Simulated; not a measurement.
# Hf7Si8Pd8, r2SCAN: a self-consistent calculation at fixed positions

Program: an electronic-structure code (development build), plane waves with its own PAW datasets. The cell is a crystal's, with a point defect. It was generated, and needn't be a real material.

## Input

Lengths are in Å, energies in eV and positions fractional. Keys for the starting density, mixing and convergence are left out.

```yaml
crystal:
  lattice:
    - [6.678434, 4.117952, 0.219256]
    - [-6.5328, 3.870968, -0.016899]
    - [0.13596, 0.197578, 7.606932]
  atoms:
    - { symbol: Hf, position: [0.125653, 0.09003, 0.187069] }
    - { symbol: Hf, position: [0.624215, 0.615944, 0.174274] }
    - { symbol: Hf, position: [0.102829, 0.624204, 0.665348] }
    - { symbol: Hf, position: [0.883329, 0.375508, 0.305342] }
    - { symbol: Hf, position: [0.398031, 0.856141, 0.336482] }
    - { symbol: Hf, position: [0.365568, 0.37971, 0.828456] }
    - { symbol: Hf, position: [0.874081, 0.910716, 0.808198] }
    - { symbol: Si, position: [0.996768, 0.25294, 0.636519] }
    - { symbol: Si, position: [0.493243, 0.729394, 0.65279] }
    - { symbol: Si, position: [0.738447, 0.004311, 0.129395] }
    - { symbol: Si, position: [0.251531, 0.51415, 0.124662] }
    - { symbol: Si, position: [0.747544, 0.47984, 0.860492] }
    - { symbol: Si, position: [0.259363, 0.984224, 0.895196] }
    - { symbol: Si, position: [0.491594, 0.242447, 0.337229] }
    - { symbol: Si, position: [0.983337, 0.765383, 0.373486] }
    - { symbol: Pd, position: [0.188943, 0.041658, 0.559919] }
    - { symbol: Pd, position: [0.684506, 0.567991, 0.56623] }
    - { symbol: Pd, position: [0.545577, 0.184858, 0.062557] }
    - { symbol: Pd, position: [0.047831, 0.700628, 0.052253] }
    - { symbol: Pd, position: [0.929922, 0.320665, 0.931472] }
    - { symbol: Pd, position: [0.432968, 0.799909, 0.940649] }
    - { symbol: Pd, position: [0.309812, 0.445447, 0.450655] }
    - { symbol: Pd, position: [0.798408, 0.953802, 0.462173] }
kpoints:
  mp_grid: { grid: [3, 3, 3], shift: [0.5, 0.0, 0.0] }
magnetization:
  spin_polarized: false
scf:
  occupations: { method: fermi_dirac, width: 0.0699 }
  lower_state_search: "off"
hamiltonian:
  pseudopotentials: { kind: paw }
  xc: r2scan
basis:
  ecutwfc: 500
```

## Result

- Free energy: -171146.1242 eV per cell, -7441.1358 eV per atom (its zero depends on the PAW datasets)
- Energy extrapolated to zero smearing: -171146.0381 eV per cell
- Valence electrons: 358
- k-points at the start of the run: 14
- Spin: not polarised

Electrons near each atom are the smooth valence density's integral over a sphere (radii in Å: Hf 1.40, Si 1.40, Pd 1.40). The spheres may overlap, only waves up to 11 Å⁻¹ are summed, and the values aren't ionic charges.

| Atom | Electrons |
|---|---|
| Hf 1 | 23.94 |
| Hf 2 | 23.91 |
| Hf 3 | 23.96 |
| Hf 4 | 23.86 |
| Hf 5 | 23.89 |
| Hf 6 | 23.90 |
| Hf 7 | 23.87 |
| Si 8 | 3.70 |
| Si 9 | 3.77 |
| Si 10 | 3.62 |
| Si 11 | 3.64 |
| Si 12 | 3.63 |
| Si 13 | 3.76 |
| Si 14 | 3.77 |
| Si 15 | 3.74 |
| Pd 16 | 17.47 |
| Pd 17 | 17.55 |
| Pd 18 | 17.71 |
| Pd 19 | 17.60 |
| Pd 20 | 17.61 |
| Pd 21 | 17.65 |
| Pd 22 | 17.50 |
| Pd 23 | 17.52 |

Long-wave Fourier components of the smooth valence density, as its integral over the cell times exp(-iG·r), in electrons:

| h k l | d, Å | Re | Im |
|---|---|---|---|
| 0 0 1 | 7.596 | 7.67 | -17.4 |
| 1 0 0 | 6.937 | 16.1 | -13.3 |
| 0 1 0 | 6.722 | -13.1 | 21.1 |
| 1 -1 0 | 6.599 | 21.1 | 3.62 |
| 1 0 1 | 5.288 | 3.53 | 24.9 |
| 0 1 1 | 5.097 | -7.39 | -24.0 |
| 1 -1 1 | 5.069 | -15.4 | 12.9 |
| 0 1 -1 | 4.973 | 14.1 | -0.24 |
| 1 0 -1 | 4.972 | -19.2 | -11.7 |
| 1 -1 -1 | 4.899 | -3.41 | -27.7 |
| 1 1 0 | 3.989 | 7.18 | -20.2 |
| 2 -1 0 | 3.912 | -23.6 | 0.20 |
| 0 0 2 | 3.798 | -5.41 | 8.44 |
| 1 -2 0 | 3.796 | 21.9 | 13.0 |

This state isn't known to be the ground state.
